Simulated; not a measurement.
# RuO2, a composed functional: a self-consistent calculation at fixed positions

Program: an electronic-structure code (development build), plane waves with its own PAW datasets. The cell is a known structure type with other elements put in, at an estimated volume. It was generated, and needn't be a real material.

## Input

Lengths are in Å, energies in eV and positions fractional. Keys for the starting density, mixing and convergence are left out.

```yaml
crystal:
  lattice:
    - [0.0, 2.40963813, 2.40963813]
    - [2.40963813, 0.0, 2.40963813]
    - [2.40963813, 2.40963813, 0.0]
  atoms:
    - { symbol: Ru, position: [0.0, 0.0, 0.0] }
    - { symbol: O, position: [0.25, 0.25, 0.25] }
    - { symbol: O, position: [0.75, 0.75, 0.75] }
kpoints:
  mp_grid: { grid: [6, 6, 6], shift: [0.0, 0.0, 0.0] }
magnetization:
  spin_polarized: false
scf:
  occupations: { method: fermi_dirac, width: 0.0447 }
  lower_state_search: "off"
hamiltonian:
  pseudopotentials: { kind: paw }
  xc: { exchange: pbe, correlation: pbe }
basis:
  ecutwfc: 420
```

## Result

- Free energy: -7011.0774 eV per cell, -2337.0258 eV per atom (its zero depends on the PAW datasets)
- Energy extrapolated to zero smearing: -7011.0774 eV per cell
- Valence electrons: 28
- k-points at the start of the run: 16
- Spin: not polarised

Electrons near each atom are the smooth valence density's integral over a sphere (radii in Å: Ru 1.40, O 0.95). The spheres may overlap, only waves up to 11 Å⁻¹ are summed, and the values aren't ionic charges.

| Atom | Electrons |
|---|---|
| Ru 1 | 15.51 |
| O 2 | 5.70 |
| O 3 | 5.70 |

Long-wave Fourier components of the smooth valence density, as the integral over the cell of the density times exp(-iG·r), in electrons:

| h k l | d, Å | Re | Im |
|---|---|---|---|
| 0 0 1 | 2.782 | 8.87 | 0.00 |
| 0 1 0 | 2.782 | 8.87 | 0.00 |
| 1 0 0 | 2.782 | 8.87 | 0.00 |
| 1 1 1 | 2.782 | 8.87 | 0.00 |
| 0 1 1 | 2.410 | 0.17 | 0.00 |
| 1 0 1 | 2.410 | 0.17 | 0.00 |
| 1 1 0 | 2.410 | 0.17 | 0.00 |
| 0 1 -1 | 1.704 | 8.88 | 0.00 |
| 1 0 -1 | 1.704 | 8.88 | 0.00 |
| 1 1 2 | 1.704 | 8.88 | 0.00 |
| 1 2 1 | 1.704 | 8.88 | 0.00 |
| 1 -1 0 | 1.704 | 8.88 | 0.00 |
| 2 1 1 | 1.704 | 8.88 | 0.00 |
| 0 1 2 | 1.453 | 2.85 | 0.00 |

This state isn't known to be the ground state.
